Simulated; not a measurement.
# Ti3MnS4, r2SCAN +U: a self-consistent calculation at fixed positions

Program: an electronic-structure code (development build), plane waves with its own PAW datasets. The cell is a known structure type with other elements put in, at an estimated volume. It was generated, and needn't be a real material.

## Input

Lengths are in Å, energies in eV and positions fractional. Keys for the starting density, mixing and convergence are left out.

```yaml
crystal:
  lattice:
    - [5.58296471, 0.0, 0.0]
    - [0.0, 5.58296471, 0.0]
    - [0.0, 0.0, 5.58296471]
  atoms:
    - { symbol: Ti, position: [0.5, 0.0, 0.0], spin: 1.0 }
    - { symbol: Ti, position: [0.0, 0.5, 0.0], spin: 1.0 }
    - { symbol: Ti, position: [0.0, 0.0, 0.5], spin: 1.0 }
    - { symbol: Mn, position: [0.0, 0.0, 0.0], spin: 4.5 }
    - { symbol: S, position: [0.2426, 0.2426, 0.2426], spin: 0.0 }
    - { symbol: S, position: [0.2426, 0.7574, 0.7574], spin: 0.0 }
    - { symbol: S, position: [0.7574, 0.7574, 0.2426], spin: 0.0 }
    - { symbol: S, position: [0.7574, 0.2426, 0.7574], spin: 0.0 }
kpoints:
  mp_grid: { grid: [3, 3, 3], shift: [0.5, 0.5, 0.5] }
magnetization:
  spin_polarized: true
scf:
  occupations: { method: fermi_dirac }
hamiltonian:
  pseudopotentials: { kind: paw }
  xc: r2scan
  hubbard:
    projectors: all-electron-ortho-atomic
    sites:
      - { species: Mn, l: d, u_eff: 3.64 }
      - { species: Ti, l: d, u_eff: 4.7 }
basis:
  ecutwfc: 500
```

## Result

- Free energy: -15040.0665 eV per cell, -1880.0083 eV per atom (its zero depends on the PAW datasets)
- Energy extrapolated to zero smearing: -15040.0664 eV per cell
- Valence electrons: 75
- k-points at the start of the run: 4
- Spin: collinear
- Total spin moment of the cell: about -1.0 μB

Electrons near each atom are the smooth valence density's integral over a sphere (radii in Å: Ti 1.40, Mn 1.40, S 1.32). The spheres may overlap, only waves up to 11 Å⁻¹ are summed, and the values aren't ionic charges. The spin moments are the program's own, from other spheres that don't overlap.

| Atom | Electrons | Spin moment, μB |
|---|---|---|
| Ti 1 | 11.05 | -1.41 |
| Ti 2 | 11.05 | -1.41 |
| Ti 3 | 11.05 | -1.41 |
| Mn 4 | 14.71 | 3.97 |
| S 5 | 5.65 | 0.04 |
| S 6 | 5.65 | 0.04 |
| S 7 | 5.65 | 0.04 |
| S 8 | 5.65 | 0.04 |

Long-wave Fourier components of the smooth valence density, as its integral over the cell times exp(-iG·r), in electrons:

| h k l | d, Å | Re | Im |
|---|---|---|---|
| 0 0 1 | 5.583 | 24.1 | 0.00 |
| 0 1 0 | 5.583 | 24.1 | 0.00 |
| 1 0 0 | 5.583 | 24.1 | 0.00 |
| 0 1 1 | 3.948 | 3.22 | 0.00 |
| 0 1 -1 | 3.948 | 3.22 | 0.00 |
| 1 0 1 | 3.948 | 3.22 | 0.00 |
| 1 0 -1 | 3.948 | 3.22 | 0.00 |
| 1 1 0 | 3.948 | 3.22 | 0.00 |
| 1 -1 0 | 3.948 | 3.22 | 0.00 |
| 1 1 1 | 3.223 | -12.3 | 12.3 |
| 1 1 -1 | 3.223 | -12.3 | -12.3 |
| 1 -1 1 | 3.223 | -12.3 | -12.3 |
| 1 -1 -1 | 3.223 | -12.3 | 12.3 |
| 0 0 2 | 2.792 | 21.6 | 0.00 |

This state isn't known to be the ground state.
